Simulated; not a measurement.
# N3O6AgCs, a composed functional: a self-consistent calculation at fixed positions

Program: an electronic-structure code (development build), plane waves with its own PAW datasets. The cell is a known structure type with other elements put in, then strained and with its atoms displaced. It was generated, and needn't be a real material.

## Input

Lengths are in Å, energies in eV and positions fractional. Keys for the starting density, mixing and convergence are left out.

```yaml
crystal:
  lattice:
    - [3.779213, 2.294397, 3.09468]
    - [-3.773516, 2.277047, 3.1]
    - [-0.012177, -4.535622, 3.071866]
  atoms:
    - { symbol: "N", position: [0.036072, 0.097423, 0.481012] }
    - { symbol: "N", position: [0.486693, 0.042809, 0.087591] }
    - { symbol: "N", position: [0.092652, 0.492494, 0.04085] }
    - { symbol: O, position: [0.874585, 0.004359, 0.606895] }
    - { symbol: O, position: [0.605718, 0.871937, 0.992555] }
    - { symbol: O, position: [0.007378, 0.608684, 0.864437] }
    - { symbol: Ag, position: [0.011912, 0.009439, 0.018747] }
    - { symbol: O, position: [0.260076, 0.075512, 0.56779] }
    - { symbol: O, position: [0.572464, 0.247617, 0.075276] }
    - { symbol: O, position: [0.080075, 0.582498, 0.24111] }
    - { symbol: Cs, position: [0.552607, 0.57435, 0.558638] }
kpoints:
  mp_grid: { grid: [4, 4, 4], shift: [0.5, 0.0, 0.0] }
magnetization:
  spin_polarized: false
scf:
  occupations: { method: fermi_dirac, width: 0.0351 }
  lower_state_search: "off"
hamiltonian:
  pseudopotentials: { kind: paw }
  xc: { exchange: r2scan, correlation: pbe }
basis:
  ecutwfc: 500
```

## Result

- Free energy: -17843.4526 eV per cell, -1622.1321 eV per atom (its zero depends on the PAW datasets)
- Energy extrapolated to zero smearing: -17843.4422 eV per cell
- Valence electrons: 79
- k-points at the start of the run: 32
- Spin: not polarised

Electrons near each atom are the smooth valence density's integral over a sphere (radii in Å: N 1.02, O 0.95, Ag 1.40, Cs 1.40). The spheres may overlap, only waves up to 11 Å⁻¹ are summed, and the values aren't ionic charges.

| Atom | Electrons |
|---|---|
| N 1 | 5.88 |
| N 2 | 6.25 |
| N 3 | 6.29 |
| O 4 | 5.98 |
| O 5 | 6.05 |
| O 6 | 6.02 |
| Ag 7 | 17.86 |
| O 8 | 5.89 |
| O 9 | 6.06 |
| O 10 | 6.10 |
| Cs 11 | 6.72 |

Long-wave Fourier components of the smooth valence density, as its integral over the cell times exp(-iG·r), in electrons:

| h k l | d, Å | Re | Im |
|---|---|---|---|
| 0 0 1 | 5.473 | 19.0 | -1.46 |
| 1 0 0 | 5.393 | 18.5 | -1.65 |
| 0 1 0 | 5.386 | 19.5 | -0.08 |
| 1 0 -1 | 3.904 | 11.1 | 1.89 |
| 0 1 -1 | 3.888 | 10.7 | -0.12 |
| 1 1 0 | 3.846 | 5.15 | 5.05 |
| 0 1 1 | 3.792 | 4.37 | 3.87 |
| 1 0 1 | 3.782 | 4.80 | 3.38 |
| 1 -1 0 | 3.776 | 9.70 | -0.80 |
| 1 1 -1 | 3.209 | -6.41 | 10.0 |
| 1 -1 -1 | 3.115 | -6.12 | -7.24 |
| 1 -1 1 | 3.102 | -7.19 | 6.05 |
| 1 1 1 | 3.089 | 1.89 | 11.9 |
| 0 0 2 | 2.737 | 25.1 | -13.9 |

This state isn't known to be the ground state.
